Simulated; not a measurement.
# Ge2AgSGa, r2SCAN: a self-consistent calculation at fixed positions

Program: an electronic-structure code (development build), plane waves with its own PAW datasets. The cell is a crystal's, with a point defect. It was generated, and needn't be a real material.

## Input

Lengths are in Å, energies in eV and positions fractional. Keys for the starting density, mixing and convergence are left out.

```yaml
crystal:
  lattice:
    - [-1.0e-06, 4.279052, -2.9e-05]
    - [4.278794, -1.0e-06, -8.1e-05]
    - [2.139496, 2.139562, -5.216558]
  atoms:
    - { symbol: Ge, position: [0.379228, 0.332897, 0.253406] }
    - { symbol: Ge, position: [0.602361, 0.586273, 0.757873] }
    - { symbol: Ag, position: [0.769489, 0.23261, 0.490635] }
    - { symbol: S, position: [0.232417, 0.760716, 0.493509] }
    - { symbol: Ga, position: [0.019549, 0.957021, 0.011343] }
kpoints:
  mp_grid: { grid: [5, 5, 4], shift: [0.0, 0.0, 0.5] }
magnetization:
  spin_polarized: false
scf:
  occupations: { method: fermi_dirac, width: 0.0372 }
  lower_state_search: "off"
hamiltonian:
  pseudopotentials: { kind: paw }
  xc: r2scan
basis:
  ecutwfc: 500
```

## Result

- Free energy: -20903.1245 eV per cell, -4180.6249 eV per atom (its zero depends on the PAW datasets)
- Energy extrapolated to zero smearing: -20903.1205 eV per cell
- Valence electrons: 66
- k-points at the start of the run: 50
- Spin: not polarised

Electrons near each atom are the smooth valence density's integral over a sphere (radii in Å: Ge 1.40, Ag 1.40, S 1.32, Ga 1.40). The spheres may overlap, only waves up to 11 Å⁻¹ are summed, and the values aren't ionic charges.

| Atom | Electrons |
|---|---|
| Ge 1 | 13.12 |
| Ge 2 | 12.96 |
| Ag 3 | 18.35 |
| S 4 | 5.39 |
| Ga 5 | 11.61 |

Long-wave Fourier components of the smooth valence density, as its integral over the cell times exp(-iG·r), in electrons:

| h k l | d, Å | Re | Im |
|---|---|---|---|
| 0 0 1 | 5.216 | -9.31 | -1.96 |
| 1 0 1 | 3.959 | -5.90 | -13.5 |
| 1 0 0 | 3.959 | -4.47 | 8.84 |
| 0 1 1 | 3.959 | -8.13 | 9.54 |
| 0 1 0 | 3.959 | -3.21 | -12.2 |
| 1 -1 0 | 3.026 | 12.3 | -4.79 |
| 1 1 1 | 3.026 | 12.3 | 5.17 |
| 1 0 2 | 2.699 | 22.2 | 7.05 |
| 0 1 2 | 2.699 | 23.1 | -5.80 |
| 1 0 -1 | 2.699 | 17.7 | -8.58 |
| 0 1 -1 | 2.699 | 19.5 | 15.8 |
| 1 1 2 | 2.617 | 20.8 | 1.27 |
| 1 -1 -1 | 2.617 | 22.7 | -5.88 |
| 1 -1 1 | 2.617 | 19.2 | -4.88 |

This state isn't known to be the ground state.
